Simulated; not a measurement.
# In8N2Hf6Lu2, PBE: a self-consistent calculation at fixed positions

Program: an electronic-structure code (development build), plane waves with its own PAW datasets. The cell is a stack of two films. It was generated, and needn't be a real material.

## Input

Lengths are in Å, energies in eV and positions fractional. Keys for the starting density, mixing and convergence are left out.

```yaml
crystal:
  lattice:
    - [4.618022, 0.047361, 0.014683]
    - [0.047361, 4.526126, -0.033893]
    - [0.060762, -0.140255, 18.042443]
  atoms:
    - { symbol: In, position: [0.898636, 0.17597, 0.058754] }
    - { symbol: In, position: [0.887405, 0.166649, 0.288289] }
    - { symbol: "N", position: [0.389048, 0.668965, 0.171512] }
    - { symbol: "N", position: [0.390237, 0.670173, 0.404112] }
    - { symbol: Hf, position: [0.38503, 0.165815, 0.172439] }
    - { symbol: Hf, position: [0.395954, 0.191756, 0.401333] }
    - { symbol: Hf, position: [0.880955, 0.671569, 0.175867] }
    - { symbol: Hf, position: [0.896803, 0.658743, 0.405429] }
    - { symbol: Hf, position: [0.400426, 0.668951, 0.062238] }
    - { symbol: Hf, position: [0.383281, 0.673938, 0.287589] }
    - { symbol: Lu, position: [0.392304, 0.425377, 0.665326] }
    - { symbol: Lu, position: [0.408629, 0.395822, 0.91671] }
    - { symbol: In, position: [0.897482, 0.410388, 0.53903] }
    - { symbol: In, position: [0.901525, 0.409041, 0.79036] }
    - { symbol: In, position: [0.906273, 0.923142, 0.6644] }
    - { symbol: In, position: [0.90999, 0.898445, 0.919882] }
    - { symbol: In, position: [0.38406, 0.90196, 0.543103] }
    - { symbol: In, position: [0.40241, 0.901187, 0.791077] }
kpoints:
  mp_grid: { grid: [4, 4, 1], shift: [0.5, 0.5, 0.0] }
magnetization:
  spin_polarized: false
scf:
  occupations: { method: fermi_dirac }
  lower_state_search: "off"
hamiltonian:
  pseudopotentials: { kind: paw }
  xc: pbe
basis:
  ecutwfc: 420
```

## Result

- Free energy: -169349.6100 eV per cell, -9408.3117 eV per atom (its zero depends on the PAW datasets)
- Energy extrapolated to zero smearing: -169349.4081 eV per cell
- Valence electrons: 320
- k-points at the start of the run: 8
- Spin: not polarised

Electrons near each atom are the smooth valence density's integral over a sphere (radii in Å: In 1.40, N 1.02, Hf 1.40, Lu 1.40). The spheres may overlap, only waves up to 11 Å⁻¹ are summed, and the values aren't ionic charges.

| Atom | Electrons |
|---|---|
| In 1 | 11.61 |
| In 2 | 11.71 |
| N 3 | 5.17 |
| N 4 | 4.97 |
| Hf 5 | 24.17 |
| Hf 6 | 24.09 |
| Hf 7 | 24.14 |
| Hf 8 | 24.06 |
| Hf 9 | 24.26 |
| Hf 10 | 24.39 |
| Lu 11 | 22.88 |
| Lu 12 | 22.88 |
| In 13 | 11.58 |
| In 14 | 11.50 |
| In 15 | 11.52 |
| In 16 | 11.52 |
| In 17 | 11.52 |
| In 18 | 11.51 |

Long-wave Fourier components of the smooth valence density, as its integral over the cell times exp(-iG·r), in electrons:

| h k l | d, Å | Re | Im |
|---|---|---|---|
| 0 0 1 | 18.041 | 1.52 | -51.8 |
| 0 0 2 | 9.020 | -17.5 | -2.93 |
| 0 0 3 | 6.013 | 1.34 | -13.6 |
| 1 0 0 | 4.617 | -40.7 | -33.5 |
| 0 1 0 | 4.525 | -36.8 | 15.2 |
| 0 0 4 | 4.510 | -42.1 | 36.7 |
| 1 0 1 | 4.480 | -14.7 | 1.22 |
| 1 0 -1 | 4.466 | -6.33 | -9.62 |
| 0 1 -1 | 4.405 | -26.7 | 4.08 |
| 0 1 1 | 4.373 | 23.1 | 1.58 |
| 1 0 2 | 4.121 | 0.00 | 5.31 |
| 1 0 -2 | 4.099 | 5.00 | 1.25 |
| 0 1 -2 | 4.070 | -6.59 | -3.08 |
| 0 1 2 | 4.020 | 5.45 | -6.29 |

This state isn't known to be the ground state.
